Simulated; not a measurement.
# RhO2H2, r2SCAN: a self-consistent calculation at fixed positions

Program: an electronic-structure code (development build), plane waves with its own PAW datasets. The cell is a known structure type with other elements put in, at an estimated volume. It was generated, and needn't be a real material.

## Input

Lengths are in Å, energies in eV and positions fractional. Keys for the starting density, mixing and convergence are left out.

```yaml
crystal:
  lattice:
    - [1.55310341, 2.69005092, 0.0]
    - [-1.55310341, 2.69005092, 0.0]
    - [0.0, 0.0, 4.71170515]
  atoms:
    - { symbol: Rh, position: [0.0, 0.0, 0.0] }
    - { symbol: O, position: [0.3333, 0.3334, 0.2216] }
    - { symbol: O, position: [0.6667, 0.6666, 0.7784] }
    - { symbol: H, position: [0.3333, 0.3334, 0.4303] }
    - { symbol: H, position: [0.6667, 0.6666, 0.5697] }
kpoints:
  mp_grid: { grid: [7, 7, 4], shift: [0.0, 0.0, 0.0] }
magnetization:
  spin_polarized: false
scf:
  occupations: { method: tetrahedron }
  lower_state_search: "off"
hamiltonian:
  pseudopotentials: { kind: paw }
  xc: r2scan
basis:
  ecutwfc: 500
```

## Result

- Free energy: -7581.6570 eV per cell, -1516.3314 eV per atom (its zero depends on the PAW datasets)
- Valence electrons: 31
- k-points at the start of the run: 60
- Spin: not polarised

Electrons near each atom are the smooth valence density's integral over a sphere (radii in Å: Rh 1.40, O 0.95, H 0.66). The spheres may overlap, only waves up to 11 Å⁻¹ are summed, and the values aren't ionic charges.

| Atom | Electrons |
|---|---|
| Rh 1 | 16.59 |
| O 2 | 5.90 |
| O 3 | 5.90 |
| H 4 | 1.02 |
| H 5 | 1.02 |

Long-wave Fourier components of the smooth valence density, as its integral over the cell times exp(-iG·r), in electrons:

| h k l | d, Å | Re | Im |
|---|---|---|---|
| 0 0 1 | 4.712 | 14.4 | 0.00 |
| 0 1 0 | 2.690 | 5.16 | 0.00 |
| 1 1 0 | 2.690 | 5.17 | 0.00 |
| 1 0 0 | 2.690 | 5.17 | 0.00 |
| 0 0 2 | 2.356 | 1.92 | 0.00 |
| 0 1 1 | 2.336 | 1.58 | 0.00 |
| 0 1 -1 | 2.336 | 14.6 | 0.00 |
| 1 1 1 | 2.336 | 14.6 | 0.00 |
| 1 1 -1 | 2.336 | 1.58 | 0.00 |
| 1 0 1 | 2.336 | 1.58 | 0.00 |
| 1 0 -1 | 2.336 | 14.6 | 0.00 |
| 0 1 2 | 1.772 | 6.64 | 0.00 |
| 0 1 -2 | 1.772 | 8.72 | 0.00 |
| 1 0 2 | 1.772 | 6.63 | 0.00 |

This state isn't known to be the ground state.
